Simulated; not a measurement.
# Br4N4Hf4Rb2O6C6, a composed functional: a self-consistent calculation at fixed positions

Program: an electronic-structure code (development build), plane waves with its own PAW datasets. The cell is a stack of two films. It was generated, and needn't be a real material.

## Input

Lengths are in Å, energies in eV and positions fractional. Keys for the starting density, mixing and convergence are left out.

```yaml
crystal:
  lattice:
    - [3.507449, -0.040195, -0.012877]
    - [0.273316, 7.994265, -0.062055]
    - [-0.053855, -0.115267, 14.82808]
  atoms:
    - { symbol: Br, position: [0.339922, 0.331452, 0.210957] }
    - { symbol: Br, position: [0.344791, 0.329407, 0.486587] }
    - { symbol: Br, position: [0.850815, 0.648815, 0.069663] }
    - { symbol: Br, position: [0.845594, 0.655955, 0.350387] }
    - { symbol: "N", position: [0.345288, 0.950798, 0.210789] }
    - { symbol: "N", position: [0.353172, 0.947224, 0.48925] }
    - { symbol: "N", position: [0.841503, 0.031154, 0.068561] }
    - { symbol: "N", position: [0.845396, 0.028385, 0.351929] }
    - { symbol: Hf, position: [0.84293, 0.09204, 0.209759] }
    - { symbol: Hf, position: [0.839897, 0.090707, 0.49077] }
    - { symbol: Hf, position: [0.346799, 0.891988, 0.066277] }
    - { symbol: Hf, position: [0.345377, 0.892171, 0.349616] }
    - { symbol: Rb, position: [0.727284, 0.878136, 0.745349] }
    - { symbol: Rb, position: [0.844836, 0.434559, 0.604722] }
    - { symbol: O, position: [0.303722, 0.550876, 0.750024] }
    - { symbol: O, position: [0.256833, 0.760836, 0.599409] }
    - { symbol: O, position: [0.588043, 0.672038, 0.892707] }
    - { symbol: O, position: [0.068857, 0.216317, 0.748615] }
    - { symbol: O, position: [0.114674, 0.017246, 0.888244] }
    - { symbol: O, position: [0.502298, 0.095773, 0.60082] }
    - { symbol: C, position: [0.327429, 0.451678, 0.81609] }
    - { symbol: C, position: [0.369504, 0.233147, 0.966878] }
    - { symbol: C, position: [0.476811, 0.523036, 0.890393] }
    - { symbol: C, position: [0.202948, 0.278269, 0.814953] }
    - { symbol: C, position: [0.219787, 0.167062, 0.890712] }
    - { symbol: C, position: [0.493586, 0.415711, 0.967445] }
kpoints:
  mp_grid: { grid: [5, 3, 2], shift: [0.5, 0.5, 0.5] }
magnetization:
  spin_polarized: false
scf:
  occupations: { method: fermi_dirac, width: 0.0416 }
  lower_state_search: "off"
hamiltonian:
  pseudopotentials: { kind: paw }
  xc:
    exchange: { pbe: { weight: 1.0, kappa: 1.056, mu: 0.2095 } }
    correlation: { pbe: { weight: 1.0, beta: 0.0836 } }
basis:
  ecutwfc: 420
```

## Result

- Free energy: -86874.9800 eV per cell, -3341.3454 eV per atom (its zero depends on the PAW datasets)
- Energy extrapolated to zero smearing: -86874.9269 eV per cell
- Valence electrons: 230
- k-points at the start of the run: 15
- Spin: not polarised

Electrons near each atom are the smooth valence density's integral over a sphere (radii in Å: Br 1.40, N 1.02, Hf 1.40, Rb 1.40, O 0.95, C 1.06). The spheres may overlap, only waves up to 11 Å⁻¹ are summed, and the values aren't ionic charges.

| Atom | Electrons |
|---|---|
| Br 1 | 6.24 |
| Br 2 | 6.46 |
| Br 3 | 6.20 |
| Br 4 | 6.25 |
| N 5 | 5.09 |
| N 6 | 4.82 |
| N 7 | 4.93 |
| N 8 | 5.13 |
| Hf 9 | 24.43 |
| Hf 10 | 24.52 |
| Hf 11 | 24.19 |
| Hf 12 | 24.55 |
| Rb 13 | 7.50 |
| Rb 14 | 7.68 |
| O 15 | 5.88 |
| O 16 | 5.26 |
| O 17 | 5.90 |
| O 18 | 6.00 |
| O 19 | 5.90 |
| O 20 | 5.53 |
| C 21 | 5.33 |
| C 22 | 4.17 |
| C 23 | 5.37 |
| C 24 | 5.47 |
| C 25 | 5.35 |
| C 26 | 3.98 |

Long-wave Fourier components of the smooth valence density, as its integral over the cell times exp(-iG·r), in electrons:

| h k l | d, Å | Re | Im |
|---|---|---|---|
| 0 0 1 | 14.826 | -6.66 | -29.6 |
| 0 1 0 | 7.996 | 77.4 | -2.67 |
| 0 0 2 | 7.413 | 8.02 | 2.17 |
| 0 1 -1 | 7.084 | -20.8 | 62.1 |
| 0 1 1 | 6.993 | -3.37 | -36.3 |
| 0 1 -2 | 5.479 | 14.7 | 7.07 |
| 0 1 2 | 5.395 | 2.25 | -2.63 |
| 0 0 3 | 4.942 | -15.0 | -6.84 |
| 0 1 -3 | 4.233 | -36.9 | 53.7 |
| 0 1 3 | 4.175 | 17.9 | 29.8 |
| 0 2 0 | 3.998 | 33.9 | 0.17 |
| 0 2 -1 | 3.875 | -10.5 | 25.6 |
| 0 2 1 | 3.845 | 2.85 | -5.92 |
| 0 0 4 | 3.707 | 7.27 | -16.4 |

This state isn't known to be the ground state.
